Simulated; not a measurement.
# Tm5O5Te, PBE: a self-consistent calculation at fixed positions

Program: an electronic-structure code (development build), plane waves with its own PAW datasets. The cell is a known structure type with other elements put in, at an estimated volume. It was generated, and needn't be a real material.

## Input

Lengths are in Å, energies in eV and positions fractional. Keys for the starting density, mixing and convergence are left out.

```yaml
crystal:
  lattice:
    - [0.0, 4.659418, 0.0]
    - [5.686268, -2.329709, 0.0]
    - [2.209844, 0.0, -6.403344]
  atoms:
    - { symbol: Tm, position: [0.307, 0.614, 0.853] }
    - { symbol: Tm, position: [0.693, 0.386, 0.147] }
    - { symbol: O, position: [0.1426, 0.2852, 0.1736] }
    - { symbol: O, position: [0.8574, 0.7148, 0.8264] }
    - { symbol: Te, position: [0.0, 0.0, 0.0] }
    - { symbol: O, position: [0.1576, 0.3152, 0.686] }
    - { symbol: O, position: [0.8424, 0.6848, 0.314] }
    - { symbol: Tm, position: [0.0, 0.0, 0.5] }
    - { symbol: Tm, position: [0.286, 0.572, 0.346] }
    - { symbol: Tm, position: [0.714, 0.428, 0.654] }
    - { symbol: O, position: [0.5, 0.0, 0.0] }
kpoints:
  mp_grid: { grid: [4, 4, 3], shift: [0.0, 0.0, 0.0] }
magnetization:
  spin_polarized: false
scf:
  occupations: { method: fermi_dirac }
  lower_state_search: "off"
hamiltonian:
  pseudopotentials: { kind: paw }
  xc: pbe
basis:
  ecutwfc: 420
```

## Result

- Free energy: -74379.5453 eV per cell, -6761.7768 eV per atom (its zero depends on the PAW datasets)
- Energy extrapolated to zero smearing: -74378.8261 eV per cell
- Valence electrons: 161
- k-points at the start of the run: 17
- Spin: not polarised

Electrons near each atom are the smooth valence density's integral over a sphere (radii in Å: Tm 1.40, O 0.95, Te 1.40). The spheres may overlap, only waves up to 11 Å⁻¹ are summed, and the values aren't ionic charges.

| Atom | Electrons |
|---|---|
| Tm 1 | 21.19 |
| Tm 2 | 21.19 |
| O 3 | 5.71 |
| O 4 | 5.71 |
| Te 5 | 14.01 |
| O 6 | 5.68 |
| O 7 | 5.68 |
| Tm 8 | 21.10 |
| Tm 9 | 21.21 |
| Tm 10 | 21.21 |
| O 11 | 5.54 |

Long-wave Fourier components of the smooth valence density, as its integral over the cell times exp(-iG·r), in electrons:

| h k l | d, Å | Re | Im |
|---|---|---|---|
| 0 0 1 | 6.403 | 0.88 | 0.00 |
| 0 1 0 | 5.375 | -34.3 | 0.00 |
| 0 1 1 | 4.997 | -5.41 | 0.00 |
| 1 0 0 | 4.275 | 15.9 | 0.00 |
| 1 -1 0 | 4.275 | 15.9 | 0.00 |
| 1 0 1 | 3.790 | -15.1 | 0.00 |
| 1 -1 -1 | 3.790 | -15.1 | 0.00 |
| 0 1 -1 | 3.582 | 6.54 | 0.00 |
| 1 0 -1 | 3.360 | -12.3 | 0.00 |
| 1 -1 1 | 3.360 | -12.3 | 0.00 |
| 0 1 2 | 3.257 | 4.48 | 0.00 |
| 0 0 2 | 3.202 | -1.33 | 0.00 |
| 1 1 1 | 2.888 | 0.35 | 0.00 |
| 1 -2 -1 | 2.888 | 0.35 | 0.00 |

This state isn't known to be the ground state.
